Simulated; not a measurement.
# Mg2La4Si4, a composed functional: a self-consistent calculation at fixed positions

Program: an electronic-structure code (development build), plane waves with its own PAW datasets. The cell is a known structure type with other elements put in, then strained and with its atoms displaced. It was generated, and needn't be a real material.

## Input

Lengths are in Å, energies in eV and positions fractional. Keys for the starting density, mixing and convergence are left out.

```yaml
crystal:
  lattice:
    - [7.484752, 0.026389, 0.047319]
    - [0.026389, 7.698013, -0.091313]
    - [0.027779, -0.053606, 4.432348]
  atoms:
    - { symbol: Mg, position: [0.99468, 0.000998, 0.019966] }
    - { symbol: Mg, position: [0.50277, 0.510886, 0.992856] }
    - { symbol: La, position: [0.179089, 0.68581, 0.486805] }
    - { symbol: La, position: [0.329805, 0.179293, 0.47905] }
    - { symbol: La, position: [0.822728, 0.321611, 0.496962] }
    - { symbol: La, position: [0.674434, 0.840758, 0.499125] }
    - { symbol: Si, position: [0.378052, 0.881303, 0.012229] }
    - { symbol: Si, position: [0.121417, 0.37674, 0.996842] }
    - { symbol: Si, position: [0.605103, 0.126687, 0.001471] }
    - { symbol: Si, position: [0.874591, 0.622341, 0.998487] }
kpoints:
  mp_grid: { grid: [3, 3, 4], shift: [0.0, 0.0, 0.0] }
magnetization:
  spin_polarized: false
scf:
  occupations: { method: fermi_dirac }
  lower_state_search: "off"
hamiltonian:
  pseudopotentials: { kind: paw }
  xc: { exchange: r2scan, correlation: pbe }
basis:
  ecutwfc: 500
```

## Result

- Free energy: -31472.6710 eV per cell, -3147.2671 eV per atom (its zero depends on the PAW datasets)
- Energy extrapolated to zero smearing: -31472.6147 eV per cell
- Valence electrons: 80
- k-points at the start of the run: 19
- Spin: not polarised

Electrons near each atom are the smooth valence density's integral over a sphere (radii in Å: Mg 1.40, La 1.40, Si 1.40). The spheres may overlap, only waves up to 11 Å⁻¹ are summed, and the values aren't ionic charges.

| Atom | Electrons |
|---|---|
| Mg 1 | 8.82 |
| Mg 2 | 8.81 |
| La 3 | 8.18 |
| La 4 | 8.23 |
| La 5 | 8.18 |
| La 6 | 8.20 |
| Si 7 | 3.35 |
| Si 8 | 3.26 |
| Si 9 | 3.37 |
| Si 10 | 3.26 |

Long-wave Fourier components of the smooth valence density, as its integral over the cell times exp(-iG·r), in electrons:

| h k l | d, Å | Re | Im |
|---|---|---|---|
| 0 1 0 | 7.696 | 1.33 | 0.05 |
| 1 0 0 | 7.484 | -0.88 | 0.33 |
| 1 1 0 | 5.385 | 5.74 | 0.27 |
| 1 -1 0 | 5.346 | 4.72 | 0.49 |
| 0 0 1 | 4.431 | -0.73 | -2.42 |
| 0 1 -1 | 3.881 | -0.60 | 2.25 |
| 0 2 0 | 3.848 | 2.51 | -0.09 |
| 1 0 1 | 3.834 | -0.88 | -0.86 |
| 0 1 1 | 3.801 | -1.05 | -0.99 |
| 1 0 -1 | 3.792 | 1.14 | 1.22 |
| 2 0 0 | 3.742 | 3.26 | 0.55 |
| 1 -1 1 | 3.456 | 15.6 | -0.05 |
| 1 1 -1 | 3.434 | 14.8 | -0.73 |
| 1 2 0 | 3.432 | -9.70 | 2.58 |

This state isn't known to be the ground state.
